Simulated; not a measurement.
# Pr2Ni2Fe6, PBE: a self-consistent calculation at fixed positions

Program: an electronic-structure code (development build), plane waves with its own PAW datasets. The cell is a known structure type with other elements put in, at an estimated volume. It was generated, and needn't be a real material.

## Input

Lengths are in Å, energies in eV and positions fractional. Keys for the starting density, mixing and convergence are left out.

```yaml
crystal:
  lattice:
    - [2.86468252, 1.65392324, 4.58605377]
    - [-2.86468252, 1.65392324, 4.58605377]
    - [0.0, -3.30784649, 4.58605377]
  atoms:
    - { symbol: Pr, position: [0.25, 0.25, 0.25] }
    - { symbol: Pr, position: [0.75, 0.75, 0.75] }
    - { symbol: Ni, position: [0.0, 0.0, 0.0] }
    - { symbol: Ni, position: [0.5, 0.5, 0.5] }
    - { symbol: Fe, position: [0.6946, 0.8054, 0.25] }
    - { symbol: Fe, position: [0.25, 0.6946, 0.8054] }
    - { symbol: Fe, position: [0.8054, 0.25, 0.6946] }
    - { symbol: Fe, position: [0.3054, 0.1946, 0.75] }
    - { symbol: Fe, position: [0.75, 0.3054, 0.1946] }
    - { symbol: Fe, position: [0.1946, 0.75, 0.3054] }
kpoints:
  mp_grid: { grid: [4, 4, 4], shift: [0.0, 0.0, 0.0] }
magnetization:
  spin_polarized: true
scf:
  occupations: { method: gaussian, width: 0.2119 }
hamiltonian:
  pseudopotentials: { kind: paw }
  xc: pbe
basis:
  ecutwfc: 420
```

## Result

- Free energy: -52422.5444 eV per cell, -5242.2544 eV per atom (its zero depends on the PAW datasets)
- Energy extrapolated to zero smearing: -52422.3993 eV per cell
- Valence electrons: 158
- k-points at the start of the run: 13
- Spin: collinear
- Total spin moment of the cell: about 9.0 μB

Electrons near each atom are the smooth valence density's integral over a sphere (radii in Å: Pr 1.40, Ni 1.38, Fe 1.40). The spheres may overlap, only waves up to 11 Å⁻¹ are summed, and the values aren't ionic charges. The spin moments are the program's own, from other spheres that don't overlap.

| Atom | Electrons | Spin moment, μB |
|---|---|---|
| Pr 1 | 10.89 | -1.68 |
| Pr 2 | 10.89 | -1.68 |
| Ni 3 | 19.71 | 0.86 |
| Ni 4 | 19.71 | 0.86 |
| Fe 5 | 16.45 | 1.83 |
| Fe 6 | 16.45 | 1.83 |
| Fe 7 | 16.45 | 1.83 |
| Fe 8 | 16.45 | 1.83 |
| Fe 9 | 16.45 | 1.83 |
| Fe 10 | 16.45 | 1.83 |

Long-wave Fourier components of the smooth valence density, as its integral over the cell times exp(-iG·r), in electrons:

| h k l | d, Å | Re | Im |
|---|---|---|---|
| 0 1 1 | 4.024 | 37.7 | 0.00 |
| 1 1 0 | 4.024 | 37.7 | 0.00 |
| 1 0 1 | 4.024 | 37.7 | 0.00 |
| 1 -1 0 | 2.865 | 12.2 | 0.00 |
| 1 0 -1 | 2.865 | 12.2 | 0.00 |
| 0 1 -1 | 2.865 | 12.2 | 0.00 |
| 1 2 1 | 2.827 | 17.2 | 0.00 |
| 1 1 2 | 2.827 | 17.2 | 0.00 |
| 2 1 1 | 2.827 | 17.2 | 0.00 |
| 0 2 1 | 2.430 | 26.4 | 0.00 |
| 1 2 0 | 2.430 | -26.4 | 0.00 |
| 0 1 2 | 2.430 | -26.4 | 0.00 |
| 2 0 1 | 2.430 | -26.4 | 0.00 |
| 2 1 0 | 2.430 | 26.4 | 0.00 |

This state isn't known to be the ground state. An open f shell has many self-consistent states, and a run often ends in a higher one.
